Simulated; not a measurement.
# W2Se4Ru2, a composed functional: a self-consistent calculation at fixed positions

Program: an electronic-structure code (development build), plane waves with its own PAW datasets. The cell is a known structure type with other elements put in, then strained and with its atoms displaced. It was generated, and needn't be a real material.

## Input

Lengths are in Å, energies in eV and positions fractional. Keys for the starting density, mixing and convergence are left out.

```yaml
crystal:
  lattice:
    - [0.144631, -0.042877, 5.87189]
    - [4.115644, -3.952237, 3.056469]
    - [3.841766, 3.82299, -2.870541]
  atoms:
    - { symbol: W, position: [0.225256, 0.056534, 0.000454] }
    - { symbol: W, position: [0.709635, 0.967382, 0.99334] }
    - { symbol: Se, position: [0.670428, 0.501779, 0.764744] }
    - { symbol: Se, position: [0.137999, 0.143212, 0.458037] }
    - { symbol: Se, position: [0.353181, 0.484183, 0.142736] }
    - { symbol: Se, position: [0.822852, 0.822521, 0.53452] }
    - { symbol: Ru, position: [0.783917, 0.484788, 0.49438] }
    - { symbol: Ru, position: [0.27362, 0.490811, 0.499726] }
kpoints:
  mp_grid: { grid: [4, 3, 4], shift: [0.5, 0.0, 0.5] }
magnetization:
  spin_polarized: false
scf:
  occupations: { method: fermi_dirac }
  lower_state_search: "off"
hamiltonian:
  pseudopotentials: { kind: paw }
  xc: { exchange: { rpw86: 0.61, b88: 0.39 }, correlation: pbesol }
basis:
  ecutwfc: 420
```

## Result

- Free energy: -54748.3353 eV per cell, -6843.5419 eV per atom (its zero depends on the PAW datasets)
- Energy extrapolated to zero smearing: -54748.1788 eV per cell
- Valence electrons: 124
- k-points at the start of the run: 24
- Spin: not polarised

Electrons near each atom are the smooth valence density's integral over a sphere (radii in Å: W 1.40, Se 1.40, Ru 1.40). The spheres may overlap, only waves up to 11 Å⁻¹ are summed, and the values aren't ionic charges.

| Atom | Electrons |
|---|---|
| W 1 | 11.99 |
| W 2 | 11.98 |
| Se 3 | 15.92 |
| Se 4 | 15.15 |
| Se 5 | 15.01 |
| Se 6 | 15.12 |
| Ru 7 | 15.99 |
| Ru 8 | 15.32 |

Long-wave Fourier components of the smooth valence density, as its integral over the cell times exp(-iG·r), in electrons:

| h k l | d, Å | Re | Im |
|---|---|---|---|
| 0 1 0 | 5.633 | -18.6 | -3.35 |
| 0 0 1 | 5.453 | -21.7 | 2.29 |
| 1 1 0 | 4.831 | -4.72 | -3.79 |
| 1 1 -1 | 4.703 | -5.14 | 7.83 |
| 1 0 0 | 4.643 | -0.25 | 2.47 |
| 1 0 -1 | 4.616 | 3.58 | -6.21 |
| 0 1 1 | 3.974 | 13.4 | -4.69 |
| 0 1 -1 | 3.864 | 25.3 | 0.97 |
| 1 2 0 | 3.126 | -39.7 | -7.88 |
| 1 2 -1 | 3.064 | 26.3 | 2.49 |
| 1 1 1 | 3.046 | 19.6 | 5.82 |
| 1 -1 -1 | 2.992 | -27.0 | 5.35 |
| 1 -1 0 | 2.975 | 36.2 | -0.05 |
| 1 0 1 | 2.974 | -37.7 | -7.08 |

This state isn't known to be the ground state.
